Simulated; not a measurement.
# OsYBa2O6, PBEsol +U with spin-orbit coupling: a self-consistent calculation at fixed positions

Program: an electronic-structure code (development build), plane waves with its own PAW datasets. The cell is a known structure type with other elements put in, at an estimated volume. It was generated, and needn't be a real material.

## Input

Lengths are in Å, energies in eV and positions fractional. Keys for the starting density, mixing and convergence are left out.

```yaml
crystal:
  lattice:
    - [0.0, 4.17496669, 4.17496669]
    - [4.17496669, 0.0, 4.17496669]
    - [4.17496669, 4.17496669, 0.0]
  atoms:
    - { symbol: Os, position: [0.0, 0.0, 0.0] }
    - { symbol: "Y", position: [0.5, 0.5, 0.5] }
    - { symbol: Ba, position: [0.25, 0.25, 0.25] }
    - { symbol: Ba, position: [0.75, 0.75, 0.75] }
    - { symbol: O, position: [0.767067999, 0.232932001, 0.232932001] }
    - { symbol: O, position: [0.232932001, 0.767067999, 0.767067999] }
    - { symbol: O, position: [0.232932001, 0.767067999, 0.232932001] }
    - { symbol: O, position: [0.767067999, 0.232932001, 0.767067999] }
    - { symbol: O, position: [0.232932001, 0.232932001, 0.767067999] }
    - { symbol: O, position: [0.767067999, 0.767067999, 0.232932001] }
kpoints:
  mp_grid: { grid: [4, 4, 4], shift: [0.0, 0.0, 0.0] }
magnetization:
  noncollinear: true
  spin_orbit: true
scf:
  occupations: { method: fermi_dirac }
hamiltonian:
  pseudopotentials: { kind: paw_fr }
  xc: pbesol
  hubbard:
    projectors: all-electron-ortho-atomic
    sites: [{ species: Os, l: d, u: 3.72, j: 0.41 }]
basis:
  ecutwfc: 420
```

## Result

- Free energy: -30182.3448 eV per cell, -3018.2345 eV per atom (its zero depends on the PAW datasets)
- Energy extrapolated to zero smearing: -30182.2778 eV per cell
- Valence electrons: 83
- k-points at the start of the run: 8
- Spin: spinor wavefunctions, with every site's spin moment under 0.01 μB

Electrons near each atom are the smooth valence density's integral over a sphere (radii in Å: Os 1.40, Y 1.40, Ba 1.40, O 0.95). The spheres may overlap, only waves up to 11 Å⁻¹ are summed, and the values aren't ionic charges.

| Atom | Electrons |
|---|---|
| Os 1 | 15.71 |
| Y 2 | 9.21 |
| Ba 3 | 7.37 |
| Ba 4 | 7.37 |
| O 5 | 5.70 |
| O 6 | 5.70 |
| O 7 | 5.70 |
| O 8 | 5.70 |
| O 9 | 5.70 |
| O 10 | 5.70 |

Eigenvalues of the Hubbard occupation matrices (spin and orbital together):

- Os 1 5d: 0.37 0.37 0.43 0.43 0.43 0.43 0.86 0.86 0.86 0.86

Long-wave Fourier components of the smooth valence density, as its integral over the cell times exp(-iG·r), in electrons:

| h k l | d, Å | Re | Im |
|---|---|---|---|
| 0 0 1 | 4.821 | 7.99 | 0.00 |
| 0 1 0 | 4.821 | 7.99 | 0.00 |
| 1 0 0 | 4.821 | 7.99 | 0.00 |
| 1 1 1 | 4.821 | 7.99 | 0.00 |
| 0 1 1 | 4.175 | 18.4 | 0.00 |
| 1 0 1 | 4.175 | 18.4 | 0.00 |
| 1 1 0 | 4.175 | 18.4 | 0.00 |
| 0 1 -1 | 2.952 | 12.0 | 0.00 |
| 1 0 -1 | 2.952 | 12.0 | 0.00 |
| 1 1 2 | 2.952 | 12.0 | 0.00 |
| 1 2 1 | 2.952 | 12.0 | 0.00 |
| 1 -1 0 | 2.952 | 12.0 | 0.00 |
| 2 1 1 | 2.952 | 12.0 | 0.00 |
| 1 2 2 | 2.518 | 2.24 | 0.00 |

A later search on this cell and these settings reached a state 41 meV per atom lower, so the state above isn't the ground state.
